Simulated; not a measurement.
# Os3Bi, a composed functional: a self-consistent calculation at fixed positions

Program: an electronic-structure code (development build), plane waves with its own PAW datasets. The cell is a known structure type with other elements put in, then strained and with its atoms displaced. It was generated, and needn't be a real material.

## Input

Lengths are in Å, energies in eV and positions fractional. Keys for the starting density, mixing and convergence are left out.

```yaml
crystal:
  lattice:
    - [4.251268, 0.02646, 0.024084]
    - [0.02646, 4.30572, 0.006652]
    - [0.024084, 0.006652, 4.187084]
  atoms:
    - { symbol: Os, position: [0.080359, 0.499269, 0.48271] }
    - { symbol: Os, position: [0.531181, 0.060569, 0.468338] }
    - { symbol: Os, position: [0.565941, 0.497593, 0.981552] }
    - { symbol: Bi, position: [0.992775, 0.948879, 0.988045] }
kpoints:
  mp_grid: { grid: [4, 4, 4], shift: [0.0, 0.5, 0.5] }
magnetization:
  spin_polarized: false
scf:
  occupations: { method: methfessel_paxton, width: 0.011 }
  lower_state_search: "off"
hamiltonian:
  pseudopotentials: { kind: paw }
  xc: { exchange: { slater: 0.9, rpw86: 0.1 }, correlation: pbesol }
basis:
  ecutwfc: 420
```

## Result

- Free energy: -45311.9084 eV per cell, -11327.9771 eV per atom (its zero depends on the PAW datasets)
- Energy extrapolated to zero smearing: -45311.9083 eV per cell
- Valence electrons: 63
- k-points at the start of the run: 32
- Spin: not polarised

Electrons near each atom are the smooth valence density's integral over a sphere (radii in Å: Os 1.40, Bi 1.40). The spheres may overlap, only waves up to 11 Å⁻¹ are summed, and the values aren't ionic charges.

| Atom | Electrons |
|---|---|
| Os 1 | 14.57 |
| Os 2 | 14.57 |
| Os 3 | 14.61 |
| Bi 4 | 12.96 |

Long-wave Fourier components of the smooth valence density, as its integral over the cell times exp(-iG·r), in electrons:

| h k l | d, Å | Re | Im |
|---|---|---|---|
| 0 1 0 | 4.306 | -2.77 | -1.35 |
| 1 0 0 | 4.251 | -1.60 | 1.82 |
| 0 0 1 | 4.187 | -1.11 | -1.46 |
| 1 1 0 | 3.044 | 0.19 | 8.72 |
| 1 -1 0 | 3.006 | -0.96 | -3.19 |
| 0 1 1 | 3.006 | -1.62 | 4.54 |
| 1 0 1 | 3.000 | -0.13 | 7.15 |
| 0 1 -1 | 2.997 | 0.07 | 6.86 |
| 1 0 -1 | 2.966 | 1.01 | 6.01 |
| 1 1 1 | 2.474 | 25.6 | -4.73 |
| 1 1 -1 | 2.450 | 22.7 | -10.7 |
| 1 -1 1 | 2.449 | 25.6 | -3.50 |
| 1 -1 -1 | 2.435 | 24.3 | -9.84 |
| 0 2 0 | 2.153 | 19.6 | -0.86 |

This state isn't known to be the ground state.
